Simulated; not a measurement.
# Ge2Ti2Y2, PBE: a self-consistent calculation at fixed positions

Program: an electronic-structure code (development build), plane waves with its own PAW datasets. The cell is strained, with displaced atoms. It was generated, and needn't be a real material.

## Input

Lengths are in Å, energies in eV and positions fractional. Keys for the starting density, mixing and convergence are left out.

```yaml
crystal:
  lattice:
    - [0.016513, 4.119579, -0.012488]
    - [3.994102, 0.016513, -0.008646]
    - [2.021598, 2.091575, -7.843303]
  atoms:
    - { symbol: Ge, position: [0.124883, 0.108522, 0.730677] }
    - { symbol: Ge, position: [0.866984, 0.88051, 0.270607] }
    - { symbol: Ti, position: [0.51807, 0.011086, 0.985468] }
    - { symbol: Ti, position: [0.989895, 0.503614, 0.998894] }
    - { symbol: "Y", position: [0.316722, 0.309738, 0.346937] }
    - { symbol: "Y", position: [0.691347, 0.67338, 0.668929] }
kpoints:
  mp_grid: { grid: [5, 5, 3], shift: [0.5, 0.5, 0.0] }
magnetization:
  spin_polarized: false
scf:
  occupations: { method: fermi_dirac }
  lower_state_search: "off"
hamiltonian:
  pseudopotentials: { kind: paw }
  xc: pbe
basis:
  ecutwfc: 420
```

## Result

- Free energy: -21290.3297 eV per cell, -3548.3883 eV per atom (its zero depends on the PAW datasets)
- Energy extrapolated to zero smearing: -21290.1909 eV per cell
- Valence electrons: 74
- k-points at the start of the run: 38
- Spin: not polarised

Electrons near each atom are the smooth valence density's integral over a sphere (radii in Å: Ge 1.40, Ti 1.40, Y 1.40). The spheres may overlap, only waves up to 11 Å⁻¹ are summed, and the values aren't ionic charges.

| Atom | Electrons |
|---|---|
| Ge 1 | 13.15 |
| Ge 2 | 13.05 |
| Ti 3 | 10.78 |
| Ti 4 | 10.77 |
| Y 5 | 8.88 |
| Y 6 | 8.96 |

Long-wave Fourier components of the smooth valence density, as its integral over the cell times exp(-iG·r), in electrons:

| h k l | d, Å | Re | Im |
|---|---|---|---|
| 0 0 1 | 7.833 | 8.49 | 1.61 |
| 1 0 1 | 3.990 | 6.04 | 1.75 |
| 1 0 0 | 3.978 | 10.1 | 2.13 |
| 0 0 2 | 3.916 | -10.2 | 2.51 |
| 0 1 1 | 3.874 | 4.74 | 0.66 |
| 0 1 0 | 3.866 | 11.0 | -0.10 |
| 1 0 2 | 3.244 | -6.02 | -1.67 |
| 1 0 -1 | 3.225 | -5.01 | 1.82 |
| 0 1 2 | 3.179 | -6.93 | -0.07 |
| 0 1 -1 | 3.166 | -4.11 | -0.43 |
| 1 1 1 | 2.879 | 14.5 | 1.15 |
| 1 -1 0 | 2.856 | 14.7 | -1.23 |
| 1 1 2 | 2.709 | -21.9 | -0.39 |
| 1 1 0 | 2.696 | -18.5 | 0.79 |

This state isn't known to be the ground state.
